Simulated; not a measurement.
# Ru2Se2, a composed functional: a self-consistent calculation at fixed positions

Program: an electronic-structure code (development build), plane waves with its own PAW datasets. The cell is a known structure type with other elements put in, then strained and with its atoms displaced. It was generated, and needn't be a real material.

## Input

Lengths are in Å, energies in eV and positions fractional. Keys for the starting density, mixing and convergence are left out.

```yaml
crystal:
  lattice:
    - [3.750982, 0.017544, -0.014256]
    - [-1.860297, 3.197013, 0.013675]
    - [-0.020856, 0.011059, 5.503608]
  atoms:
    - { symbol: Ru, position: [0.96117, 0.960537, 0.962889] }
    - { symbol: Ru, position: [0.881552, 0.891456, 0.519282] }
    - { symbol: Se, position: [0.304052, 0.657419, 0.23274] }
    - { symbol: Se, position: [0.652982, 0.374222, 0.759715] }
kpoints:
  mp_grid: { grid: [6, 6, 3], shift: [0.5, 0.0, 0.0] }
magnetization:
  spin_polarized: false
scf:
  occupations: { method: fermi_dirac, width: 0.0348 }
  lower_state_search: "off"
hamiltonian:
  pseudopotentials: { kind: paw }
  xc: { exchange: r2scan, correlation: pbe }
basis:
  ecutwfc: 500
```

## Result

- Free energy: -22734.2547 eV per cell, -5683.5637 eV per atom (its zero depends on the PAW datasets)
- Energy extrapolated to zero smearing: -22734.2468 eV per cell
- Valence electrons: 64
- k-points at the start of the run: 54
- Spin: not polarised

Electrons near each atom are the smooth valence density's integral over a sphere (radii in Å: Ru 1.40, Se 1.40). The spheres may overlap, only waves up to 11 Å⁻¹ are summed, and the values aren't ionic charges.

| Atom | Electrons |
|---|---|
| Ru 1 | 15.59 |
| Ru 2 | 15.54 |
| Se 3 | 15.30 |
| Se 4 | 15.97 |

Long-wave Fourier components of the smooth valence density, as its integral over the cell times exp(-iG·r), in electrons:

| h k l | d, Å | Re | Im |
|---|---|---|---|
| 0 0 1 | 5.503 | 2.09 | 4.84 |
| 1 0 0 | 3.251 | 7.32 | 8.16 |
| 1 -1 0 | 3.224 | 11.7 | -1.57 |
| 0 1 0 | 3.206 | 3.67 | 10.5 |
| 1 0 -1 | 2.805 | 20.7 | -4.99 |
| 1 0 1 | 2.793 | -18.2 | -4.10 |
| 1 -1 -1 | 2.792 | -19.2 | -7.97 |
| 0 1 1 | 2.775 | 15.1 | -1.74 |
| 1 -1 1 | 2.772 | 17.2 | 7.27 |
| 0 1 -1 | 2.765 | -14.0 | -4.31 |
| 0 0 2 | 2.752 | -3.53 | 0.91 |
| 1 0 -2 | 2.105 | 19.3 | 4.79 |
| 1 -1 -2 | 2.102 | 15.5 | -0.27 |
| 1 0 2 | 2.096 | 15.0 | 8.01 |

This state isn't known to be the ground state.
